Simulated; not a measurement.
# BaAs2O8Zr, r2SCAN: a self-consistent calculation at fixed positions

Program: an electronic-structure code (development build), plane waves with its own PAW datasets. The cell is a known structure type with other elements put in, then strained and with its atoms displaced. It was generated, and needn't be a real material.

## Input

Lengths are in Å, energies in eV and positions fractional. Keys for the starting density, mixing and convergence are left out.

```yaml
crystal:
  lattice:
    - [5.259968, 0.037866, -0.111364]
    - [-2.597192, 4.583646, 0.056165]
    - [-0.166934, 0.000835, 7.716512]
  atoms:
    - { symbol: Ba, position: [0.987167, 0.992798, 0.992555] }
    - { symbol: As, position: [0.330286, 0.693848, 0.726921] }
    - { symbol: As, position: [0.659107, 0.316783, 0.26473] }
    - { symbol: O, position: [0.312832, 0.669008, 0.936503] }
    - { symbol: O, position: [0.66589, 0.330108, 0.068258] }
    - { symbol: Zr, position: [0.995672, 0.986616, 0.509299] }
    - { symbol: O, position: [0.161579, 0.335222, 0.655438] }
    - { symbol: O, position: [0.659186, 0.845547, 0.67866] }
    - { symbol: O, position: [0.161519, 0.811769, 0.650596] }
    - { symbol: O, position: [0.346223, 0.165041, 0.341916] }
    - { symbol: O, position: [0.823811, 0.651698, 0.326009] }
    - { symbol: O, position: [0.822772, 0.179687, 0.345068] }
kpoints:
  mp_grid: { grid: [4, 4, 3], shift: [0.5, 0.5, 0.0] }
magnetization:
  spin_polarized: false
scf:
  occupations: { method: cold, width: 0.0235 }
  lower_state_search: "off"
hamiltonian:
  pseudopotentials: { kind: paw }
  xc: r2scan
basis:
  ecutwfc: 500
```

## Result

- Free energy: -24439.3322 eV per cell, -2036.6110 eV per atom (its zero depends on the PAW datasets)
- Energy extrapolated to zero smearing: -24439.3322 eV per cell
- Valence electrons: 100
- k-points at the start of the run: 24
- Spin: not polarised

Electrons near each atom are the smooth valence density's integral over a sphere (radii in Å: Ba 1.40, As 1.40, O 0.95, Zr 1.40). The spheres may overlap, only waves up to 11 Å⁻¹ are summed, and the values aren't ionic charges.

| Atom | Electrons |
|---|---|
| Ba 1 | 7.27 |
| As 2 | 18.81 |
| As 3 | 19.43 |
| O 4 | 5.85 |
| O 5 | 6.03 |
| Zr 6 | 10.72 |
| O 7 | 5.89 |
| O 8 | 6.04 |
| O 9 | 6.47 |
| O 10 | 6.02 |
| O 11 | 5.98 |
| O 12 | 6.22 |

Long-wave Fourier components of the smooth valence density, as its integral over the cell times exp(-iG·r), in electrons:

| h k l | d, Å | Re | Im |
|---|---|---|---|
| 0 0 1 | 7.711 | -13.0 | 0.53 |
| 0 1 0 | 4.602 | 4.05 | 0.82 |
| 1 0 0 | 4.593 | 1.57 | 0.62 |
| 1 -1 0 | 4.536 | -3.56 | -1.65 |
| 1 0 -1 | 4.012 | -38.9 | -1.00 |
| 1 -1 -1 | 3.975 | 23.6 | 0.70 |
| 0 1 1 | 3.953 | -40.6 | 2.20 |
| 0 1 -1 | 3.951 | 24.0 | -2.00 |
| 1 0 1 | 3.883 | 22.4 | 3.25 |
| 0 0 2 | 3.856 | -16.1 | -1.57 |
| 1 -1 1 | 3.848 | -37.5 | -0.45 |
| 1 0 -2 | 3.008 | 21.0 | -0.95 |
| 1 -1 -2 | 2.993 | 9.69 | 0.07 |
| 0 1 2 | 2.957 | 17.6 | -0.32 |

This state isn't known to be the ground state.
